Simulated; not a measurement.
# BeClF4, r2SCAN: a self-consistent calculation at fixed positions

Program: an electronic-structure code (development build), plane waves with its own PAW datasets. The cell is a known structure type with other elements put in, at an estimated volume. It was generated, and needn't be a real material.

## Input

Lengths are in Å, energies in eV and positions fractional. Keys for the starting density, mixing and convergence are left out.

```yaml
crystal:
  lattice:
    - [0.0, 3.47278, 3.47278]
    - [3.47278, 0.0, 3.47278]
    - [3.47278, 3.47278, 0.0]
  atoms:
    - { symbol: Be, position: [0.5, 0.5, 0.5] }
    - { symbol: Cl, position: [0.0, 0.0, 0.0] }
    - { symbol: F, position: [0.127, 0.127, 0.127] }
    - { symbol: F, position: [0.619, 0.127, 0.127] }
    - { symbol: F, position: [0.127, 0.127, 0.619] }
    - { symbol: F, position: [0.127, 0.619, 0.127] }
kpoints:
  mp_grid: { grid: [5, 5, 5], shift: [0.0, 0.0, 0.0] }
magnetization:
  spin_polarized: false
scf:
  occupations: { method: fermi_dirac }
  lower_state_search: "off"
hamiltonian:
  pseudopotentials: { kind: paw }
  xc: r2scan
basis:
  ecutwfc: 500
```

## Result

- Free energy: -4393.8338 eV per cell, -732.3056 eV per atom (its zero depends on the PAW datasets)
- Energy extrapolated to zero smearing: -4393.7559 eV per cell
- Valence electrons: 37
- k-points at the start of the run: 10
- Spin: not polarised

Electrons near each atom are the smooth valence density's integral over a sphere (radii in Å: Be 1.31, Cl 1.28, F 0.96). The spheres may overlap, only waves up to 11 Å⁻¹ are summed, and the values aren't ionic charges.

| Atom | Electrons |
|---|---|
| Be 1 | 1.18 |
| Cl 2 | 9.81 |
| F 3 | 6.90 |
| F 4 | 6.90 |
| F 5 | 6.90 |
| F 6 | 6.90 |

Long-wave Fourier components of the smooth valence density, as its integral over the cell times exp(-iG·r), in electrons:

| h k l | d, Å | Re | Im |
|---|---|---|---|
| 0 0 1 | 4.010 | 11.6 | -8.88 |
| 0 1 0 | 4.010 | 11.6 | -8.88 |
| 1 0 0 | 4.010 | 11.6 | -8.88 |
| 1 1 1 | 4.010 | 11.6 | 8.88 |
| 0 1 1 | 3.473 | 3.86 | 0.00 |
| 1 0 1 | 3.473 | 3.86 | 0.00 |
| 1 1 0 | 3.473 | 3.86 | 0.00 |
| 1 2 1 | 2.456 | 2.45 | 0.00 |
| 2 1 1 | 2.456 | 2.45 | 0.00 |
| 0 1 -1 | 2.456 | 2.45 | 0.00 |
| 1 0 -1 | 2.456 | 2.45 | 0.00 |
| 1 1 2 | 2.456 | 2.45 | 0.00 |
| 1 -1 0 | 2.456 | 2.45 | 0.00 |
| 0 1 2 | 2.094 | -4.42 | -5.83 |

This state isn't known to be the ground state.
